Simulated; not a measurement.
# YNi2, HSE06: a self-consistent calculation at fixed positions

Program: an electronic-structure code (development build), plane waves with its own PAW datasets. The cell is a known structure type with other elements put in, then strained and with its atoms displaced. It was generated, and needn't be a real material.

## Input

Lengths are in Å, energies in eV and positions fractional. Keys for the starting density, mixing and convergence are left out.

```yaml
crystal:
  lattice:
    - [1.906617, 3.320233, 0.017871]
    - [-1.897419, 3.314923, -0.008742]
    - [0.025794, 0.005108, 3.70602]
  atoms:
    - { symbol: "Y", position: [0.991568, 0.00586, 0.017099] }
    - { symbol: Ni, position: [0.31943, 0.330844, 0.507626] }
    - { symbol: Ni, position: [0.681515, 0.65675, 0.50408] }
kpoints:
  mp_grid: { grid: [4, 4, 3], shift: [0, 0, 0] }
magnetization:
  spin_polarized: false
scf:
  occupations: { method: gaussian, width: 0.0147 }
hamiltonian:
  pseudopotentials: { kind: paw }
  xc: hse06
basis:
  ecutwfc: 420
```

## Result

The hybrid ran on the mesh above. Its free energy and density were then corrected to a 5×6×5 mesh, by adding the change that a PBE run showed between the two meshes.

- Free energy: -15527.1012 eV per cell, -5175.7004 eV per atom (its zero depends on the PAW datasets)
- Valence electrons: 47
- k-points at the start of the run: 26
- Spin: not polarised

Electrons near each atom are the smooth valence density's integral over a sphere (radii in Å: Y 1.40, Ni 1.38). The spheres may overlap, only waves up to 11 Å⁻¹ are summed, and the values aren't ionic charges.

| Atom | Electrons |
|---|---|
| Y 1 | 8.92 |
| Ni 2 | 18.18 |
| Ni 3 | 18.18 |

Long-wave Fourier components of the smooth valence density, as its integral over the cell times exp(-iG·r), in electrons:

| h k l | d, Å | Re | Im |
|---|---|---|---|
| 0 0 1 | 3.706 | -23.4 | 0.39 |
| 1 1 0 | 3.318 | -10.1 | -0.48 |
| 1 0 0 | 3.304 | -6.18 | 0.35 |
| 0 1 0 | 3.296 | -9.05 | -0.80 |
| 1 0 1 | 2.483 | 14.6 | -0.64 |
| 0 1 -1 | 2.476 | 16.6 | 1.23 |
| 1 1 1 | 2.475 | 17.5 | -0.37 |
| 1 1 -1 | 2.468 | 17.8 | 1.50 |
| 0 1 1 | 2.450 | 16.9 | -0.54 |
| 1 0 -1 | 2.450 | 13.9 | 0.97 |
| 2 1 0 | 1.914 | 22.6 | 0.84 |
| 1 2 0 | 1.910 | 22.7 | 1.47 |
| 1 -1 0 | 1.902 | 22.6 | -0.62 |
| 0 0 2 | 1.853 | 21.8 | -1.93 |

This state isn't known to be the ground state.
